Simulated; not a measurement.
# Sn2Lu2Au2, a composed functional: a self-consistent calculation at fixed positions

Program: an electronic-structure code (development build), plane waves with its own PAW datasets. The cell is strained, with displaced atoms. It was generated, and needn't be a real material.

## Input

Lengths are in Å, energies in eV and positions fractional. Keys for the starting density, mixing and convergence are left out.

```yaml
crystal:
  lattice:
    - [-3.1109, -0.067369, 3.206318]
    - [3.316089, -0.01714, 3.411507]
    - [0.050229, 6.413582, -0.084509]
  atoms:
    - { symbol: Sn, position: [0.046933, 0.041991, 0.984666] }
    - { symbol: Sn, position: [0.493173, 0.520686, 0.512835] }
    - { symbol: Lu, position: [0.979988, 0.988732, 0.4877] }
    - { symbol: Lu, position: [0.512272, 0.532248, 0.004892] }
    - { symbol: Au, position: [0.988323, 0.476023, 0.254936] }
    - { symbol: Au, position: [0.479389, 0.016953, 0.728411] }
kpoints:
  mp_grid: { grid: [3, 2, 2], shift: [0, 0, 0] }
magnetization:
  spin_polarized: false
scf:
  occupations: { method: cold, width: 0.1252 }
hamiltonian:
  pseudopotentials: { kind: paw }
  xc:
    exchange: hjs_pbesol
    correlation: pbesol
    exx: { coeff: 0.299, omega: 0.188 }
basis:
  ecutwfc: 420
```

## Result

The hybrid ran on the mesh above. Its free energy and density were then corrected to a 4×4×3 mesh, by adding the change that a PBEsol run showed between the two meshes.

- Free energy: -67368.5505 eV per cell, -11228.0917 eV per atom (its zero depends on the PAW datasets)
- Valence electrons: 116
- k-points at the start of the run: 8
- Spin: not polarised

Electrons near each atom are the smooth valence density's integral over a sphere (radii in Å: Sn 1.40, Lu 1.40, Au 1.40). The spheres may overlap, only waves up to 11 Å⁻¹ are summed, and the values aren't ionic charges.

| Atom | Electrons |
|---|---|
| Sn 1 | 12.44 |
| Sn 2 | 12.43 |
| Lu 3 | 22.98 |
| Lu 4 | 22.90 |
| Au 5 | 18.20 |
| Au 6 | 18.23 |

Long-wave Fourier components of the smooth valence density, as the integral over the cell of the density times exp(-iG·r), in electrons:

| h k l | d, Å | Re | Im |
|---|---|---|---|
| 0 0 1 | 6.411 | -2.79 | -0.44 |
| 0 1 0 | 4.755 | 0.19 | 0.28 |
| 1 0 0 | 4.464 | -0.42 | -0.24 |
| 0 1 -1 | 3.832 | -20.3 | -27.9 |
| 0 1 1 | 3.807 | -20.8 | 25.8 |
| 1 0 -1 | 3.716 | -21.1 | 24.9 |
| 1 0 1 | 3.613 | -14.5 | -30.5 |
| 1 1 0 | 3.303 | 26.4 | -10.0 |
| 1 -1 0 | 3.208 | 28.2 | 2.44 |
| 0 0 2 | 3.206 | 28.0 | -0.69 |
| 1 1 -1 | 2.969 | 2.16 | -10.8 |
| 1 1 1 | 2.905 | -1.28 | -12.0 |
| 1 -1 -1 | 2.889 | -1.64 | -0.05 |
| 1 -1 1 | 2.850 | 5.28 | -0.14 |

This state isn't known to be the ground state.
